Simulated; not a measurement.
# SmO6Ba2I, a composed functional: a self-consistent calculation at fixed positions

Program: an electronic-structure code (development build), plane waves with its own PAW datasets. The cell is a known structure type with other elements put in, then strained and with its atoms displaced. It was generated, and needn't be a real material.

## Input

Lengths are in Å, energies in eV and positions fractional. Keys for the starting density, mixing and convergence are left out.

```yaml
crystal:
  lattice:
    - [0.069069, 4.425073, 4.388929]
    - [4.491755, -0.009592, 4.46759]
    - [4.414915, 4.426893, 0.067249]
  atoms:
    - { symbol: Sm, position: [0.490563, 0.512999, 0.503245] }
    - { symbol: O, position: [0.746003, 0.239577, 0.255576] }
    - { symbol: O, position: [0.251582, 0.751162, 0.241162] }
    - { symbol: O, position: [0.253222, 0.751324, 0.749771] }
    - { symbol: O, position: [0.765873, 0.247102, 0.732004] }
    - { symbol: O, position: [0.255625, 0.245929, 0.747893] }
    - { symbol: O, position: [0.753597, 0.752862, 0.246551] }
    - { symbol: Ba, position: [0.253977, 0.25694, 0.242369] }
    - { symbol: Ba, position: [0.748204, 0.739583, 0.750565] }
    - { symbol: I, position: [0.997327, 0.005973, 0.994379] }
kpoints:
  mp_grid: { grid: [4, 4, 4], shift: [0.5, 0.5, 0.5] }
magnetization:
  spin_polarized: false
scf:
  occupations: { method: fermi_dirac, width: 0.1422 }
  lower_state_search: "off"
hamiltonian:
  pseudopotentials: { kind: paw }
  xc: { exchange: { rpbe: 0.47, b88: 0.53 }, correlation: vwn5 }
basis:
  ecutwfc: 420
```

## Result

- Free energy: -31451.6253 eV per cell, -3145.1625 eV per atom (its zero depends on the PAW datasets)
- Energy extrapolated to zero smearing: -31451.1769 eV per cell
- Valence electrons: 89
- k-points at the start of the run: 32
- Spin: not polarised

Electrons near each atom are the smooth valence density's integral over a sphere (radii in Å: Sm 1.40, O 0.95, Ba 1.40, I 1.40). The spheres may overlap, only waves up to 11 Å⁻¹ are summed, and the values aren't ionic charges.

| Atom | Electrons |
|---|---|
| Sm 1 | 14.04 |
| O 2 | 5.63 |
| O 3 | 5.65 |
| O 4 | 5.68 |
| O 5 | 5.65 |
| O 6 | 5.66 |
| O 7 | 5.66 |
| Ba 8 | 7.32 |
| Ba 9 | 7.32 |
| I 10 | 14.96 |

Long-wave Fourier components of the smooth valence density, as its integral over the cell times exp(-iG·r), in electrons:

| h k l | d, Å | Re | Im |
|---|---|---|---|
| 0 1 0 | 5.161 | 1.19 | 0.51 |
| 1 1 1 | 5.146 | 2.33 | 0.73 |
| 0 0 1 | 5.042 | 0.91 | 0.69 |
| 1 0 0 | 5.039 | 1.03 | -0.53 |
| 1 0 1 | 4.431 | 23.5 | 0.33 |
| 0 1 1 | 4.417 | 23.5 | -0.51 |
| 1 1 0 | 4.393 | 23.5 | -0.49 |
| 1 2 1 | 3.168 | 17.4 | -1.09 |
| 1 -1 0 | 3.131 | 17.2 | 2.22 |
| 1 1 2 | 3.126 | 17.2 | -0.71 |
| 0 1 -1 | 3.123 | 17.1 | -0.09 |
| 2 1 1 | 3.116 | 17.1 | 1.30 |
| 1 0 -1 | 3.064 | 16.7 | -0.72 |
| 0 2 1 | 2.689 | 2.14 | 1.12 |

This state isn't known to be the ground state.
